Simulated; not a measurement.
# SmAu2Si2, r2SCAN: a self-consistent calculation at fixed positions

Program: an electronic-structure code (development build), plane waves with its own PAW datasets. The cell is a known structure type with other elements put in, at an estimated volume. It was generated, and needn't be a real material.

## Input

Lengths are in Å, energies in eV and positions fractional. Keys for the starting density, mixing and convergence are left out.

```yaml
crystal:
  lattice:
    - [0.0, 4.266822, 0.0]
    - [4.266822, 0.0, 0.0]
    - [2.133411, 2.133411, -5.116472]
  atoms:
    - { symbol: Sm, position: [0.0, 0.0, 0.0] }
    - { symbol: Au, position: [0.75, 0.25, 0.5] }
    - { symbol: Au, position: [0.25, 0.75, 0.5] }
    - { symbol: Si, position: [0.3312, 0.3312, 0.3376] }
    - { symbol: Si, position: [0.6688, 0.6688, 0.6624] }
kpoints:
  mp_grid: { grid: [5, 5, 4], shift: [0.0, 0.0, 0.0] }
magnetization:
  spin_polarized: false
scf:
  occupations: { method: tetrahedron }
hamiltonian:
  pseudopotentials: { kind: paw }
  xc: r2scan
basis:
  ecutwfc: 500
```

## Result

- Free energy: -35857.9543 eV per cell, -7171.5909 eV per atom (its zero depends on the PAW datasets)
- Valence electrons: 62
- k-points at the start of the run: 33
- Spin: not polarised

Electrons near each atom are the smooth valence density's integral over a sphere (radii in Å: Sm 1.40, Au 1.40, Si 1.40). The spheres may overlap, only waves up to 11 Å⁻¹ are summed, and the values aren't ionic charges.

| Atom | Electrons |
|---|---|
| Sm 1 | 13.66 |
| Au 2 | 18.54 |
| Au 3 | 18.54 |
| Si 4 | 4.19 |
| Si 5 | 4.19 |

Long-wave Fourier components of the smooth valence density, as its integral over the cell times exp(-iG·r), in electrons:

| h k l | d, Å | Re | Im |
|---|---|---|---|
| 0 0 1 | 5.117 | -21.9 | 0.00 |
| 0 1 0 | 3.938 | 8.89 | 0.00 |
| 0 1 1 | 3.938 | 8.89 | 0.00 |
| 1 0 0 | 3.938 | 8.89 | 0.00 |
| 1 0 1 | 3.938 | 8.89 | 0.00 |
| 1 1 1 | 3.017 | -12.7 | 0.00 |
| 1 -1 0 | 3.017 | -12.7 | 0.00 |
| 0 1 2 | 2.664 | 9.04 | 0.00 |
| 0 1 -1 | 2.664 | 9.05 | 0.00 |
| 1 0 2 | 2.664 | 9.04 | 0.00 |
| 1 0 -1 | 2.664 | 9.05 | 0.00 |
| 1 1 0 | 2.599 | 27.0 | 0.00 |
| 1 1 2 | 2.599 | 27.0 | 0.00 |
| 1 -1 1 | 2.599 | 27.0 | 0.00 |

This state isn't known to be the ground state.
